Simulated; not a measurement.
# Ni2Sn2F12, PBE: a self-consistent calculation at fixed positions

Program: an electronic-structure code (development build), plane waves with its own PAW datasets. The cell is strained, with displaced atoms. It was generated, and needn't be a real material.

## Input

Lengths are in Å, energies in eV and positions fractional. Keys for the starting density, mixing and convergence are left out.

```yaml
crystal:
  lattice:
    - [5.107851, 2.927119, -4.55009]
    - [-2.580487, 4.403815, -0.021308]
    - [2.554428, 1.430981, 4.529534]
  atoms:
    - { symbol: Ni, position: [0.999749, 0.495481, 0.500209] }
    - { symbol: Ni, position: [0.500875, 0.97938, 0.006452] }
    - { symbol: Sn, position: [0.002493, 0.006906, 0.014714] }
    - { symbol: Sn, position: [0.500512, 0.510414, 0.507157] }
    - { symbol: F, position: [0.085881, 0.89189, 0.34963] }
    - { symbol: F, position: [0.590773, 0.400872, 0.85077] }
    - { symbol: F, position: [0.391952, 0.787404, 0.634278] }
    - { symbol: F, position: [0.88837, 0.291123, 0.130216] }
    - { symbol: F, position: [0.290964, 0.30494, 0.540446] }
    - { symbol: F, position: [0.776882, 0.774732, 0.023474] }
    - { symbol: F, position: [0.402248, 0.618012, 0.161401] }
    - { symbol: F, position: [0.916193, 0.117134, 0.679881] }
    - { symbol: F, position: [0.115407, 0.697094, 0.865379] }
    - { symbol: F, position: [0.607224, 0.204621, 0.36726] }
    - { symbol: F, position: [0.217755, 0.19805, 0.984301] }
    - { symbol: F, position: [0.715115, 0.684766, 0.463314] }
kpoints:
  mp_grid: { grid: [3, 4, 4], shift: [0.5, 0.5, 0.5] }
magnetization:
  spin_polarized: false
scf:
  occupations: { method: fermi_dirac }
  lower_state_search: "off"
hamiltonian:
  pseudopotentials: { kind: paw }
  xc: pbe
basis:
  ecutwfc: 420
```

## Result

- Free energy: -33422.1336 eV per cell, -2088.8833 eV per atom (its zero depends on the PAW datasets)
- Energy extrapolated to zero smearing: -33421.8265 eV per cell
- Valence electrons: 148
- k-points at the start of the run: 24
- Spin: not polarised

Electrons near each atom are the smooth valence density's integral over a sphere (radii in Å: Ni 1.38, Sn 1.40, F 0.96). The spheres may overlap, only waves up to 11 Å⁻¹ are summed, and the values aren't ionic charges.

| Atom | Electrons |
|---|---|
| Ni 1 | 16.59 |
| Ni 2 | 16.61 |
| Sn 3 | 13.32 |
| Sn 4 | 13.59 |
| F 5 | 6.70 |
| F 6 | 6.68 |
| F 7 | 6.80 |
| F 8 | 6.78 |
| F 9 | 6.73 |
| F 10 | 6.66 |
| F 11 | 6.68 |
| F 12 | 6.71 |
| F 13 | 6.69 |
| F 14 | 6.72 |
| F 15 | 6.73 |
| F 16 | 6.76 |

Long-wave Fourier components of the smooth valence density, as the integral over the cell of the density times exp(-iG·r), in electrons:

| h k l | d, Å | Re | Im |
|---|---|---|---|
| 1 0 0 | 7.414 | -0.60 | -0.39 |
| 0 0 1 | 5.374 | 1.00 | -0.79 |
| 0 1 0 | 5.104 | -2.46 | 2.18 |
| 1 0 -1 | 4.536 | -8.35 | 0.64 |
| 1 -1 0 | 4.216 | 1.79 | 2.94 |
| 1 1 0 | 4.192 | 3.18 | -5.47 |
| 1 0 1 | 4.187 | 1.51 | 0.22 |
| 0 1 -1 | 3.728 | 40.2 | 3.27 |
| 2 0 0 | 3.707 | 40.3 | -0.36 |
| 0 1 1 | 3.674 | 40.0 | -1.31 |
| 1 1 -1 | 3.405 | -0.20 | -3.19 |
| 1 -1 -1 | 3.377 | 1.14 | 1.48 |
| 1 -1 1 | 3.261 | -0.95 | 2.31 |
| 1 1 1 | 3.214 | -0.61 | -1.79 |

This state isn't known to be the ground state. Spin polarisation was switched off, and a magnetic state may lie much lower.
